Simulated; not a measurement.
# Ru2GeCl6, r2SCAN: a self-consistent calculation at fixed positions

Program: an electronic-structure code (development build), plane waves with its own PAW datasets. The cell is a known structure type with other elements put in, at an estimated volume. It was generated, and needn't be a real material.

## Input

Lengths are in Å, energies in eV and positions fractional. Keys for the starting density, mixing and convergence are left out.

```yaml
crystal:
  lattice:
    - [0.0, 4.610953, 4.610953]
    - [4.610953, 0.0, 4.610953]
    - [4.610953, 4.610953, 0.0]
  atoms:
    - { symbol: Ru, position: [0.25, 0.25, 0.25] }
    - { symbol: Ru, position: [0.75, 0.75, 0.75] }
    - { symbol: Ge, position: [0.0, 0.0, 0.0] }
    - { symbol: Cl, position: [0.77, 0.23, 0.23] }
    - { symbol: Cl, position: [0.23, 0.77, 0.23] }
    - { symbol: Cl, position: [0.23, 0.77, 0.77] }
    - { symbol: Cl, position: [0.77, 0.23, 0.77] }
    - { symbol: Cl, position: [0.23, 0.23, 0.77] }
    - { symbol: Cl, position: [0.77, 0.77, 0.23] }
kpoints:
  mp_grid: { grid: [4, 4, 4], shift: [0.0, 0.0, 0.0] }
magnetization:
  spin_polarized: false
scf:
  occupations: { method: gaussian, width: 0.0404 }
  lower_state_search: "off"
hamiltonian:
  pseudopotentials: { kind: paw }
  xc: r2scan
basis:
  ecutwfc: 500
```

## Result

- Free energy: -22579.0130 eV per cell, -2508.7792 eV per atom (its zero depends on the PAW datasets)
- Energy extrapolated to zero smearing: -22579.0041 eV per cell
- Valence electrons: 88
- k-points at the start of the run: 8
- Spin: not polarised

Electrons near each atom are the smooth valence density's integral over a sphere (radii in Å: Ru 1.40, Ge 1.40, Cl 1.28). The spheres may overlap, only waves up to 11 Å⁻¹ are summed, and the values aren't ionic charges.

| Atom | Electrons |
|---|---|
| Ru 1 | 14.38 |
| Ru 2 | 14.38 |
| Ge 3 | 14.43 |
| Cl 4 | 6.34 |
| Cl 5 | 6.34 |
| Cl 6 | 6.34 |
| Cl 7 | 6.34 |
| Cl 8 | 6.34 |
| Cl 9 | 6.34 |

Long-wave Fourier components of the smooth valence density, as its integral over the cell times exp(-iG·r), in electrons:

| h k l | d, Å | Re | Im |
|---|---|---|---|
| 0 0 1 | 5.324 | 16.2 | 0.00 |
| 0 1 0 | 5.324 | 16.2 | 0.00 |
| 1 0 0 | 5.324 | 16.2 | 0.00 |
| 1 1 1 | 5.324 | 16.2 | 0.00 |
| 0 1 1 | 4.611 | -3.06 | 0.00 |
| 1 0 1 | 4.611 | -3.06 | 0.00 |
| 1 1 0 | 4.611 | -3.06 | 0.00 |
| 0 1 -1 | 3.260 | 23.2 | 0.00 |
| 1 0 -1 | 3.260 | 23.2 | 0.00 |
| 1 1 2 | 3.260 | 23.2 | 0.00 |
| 1 -1 0 | 3.260 | 23.2 | 0.00 |
| 1 2 1 | 3.260 | 23.2 | 0.00 |
| 2 1 1 | 3.260 | 23.2 | 0.00 |
| 0 1 2 | 2.780 | 8.40 | 0.00 |

This state isn't known to be the ground state.
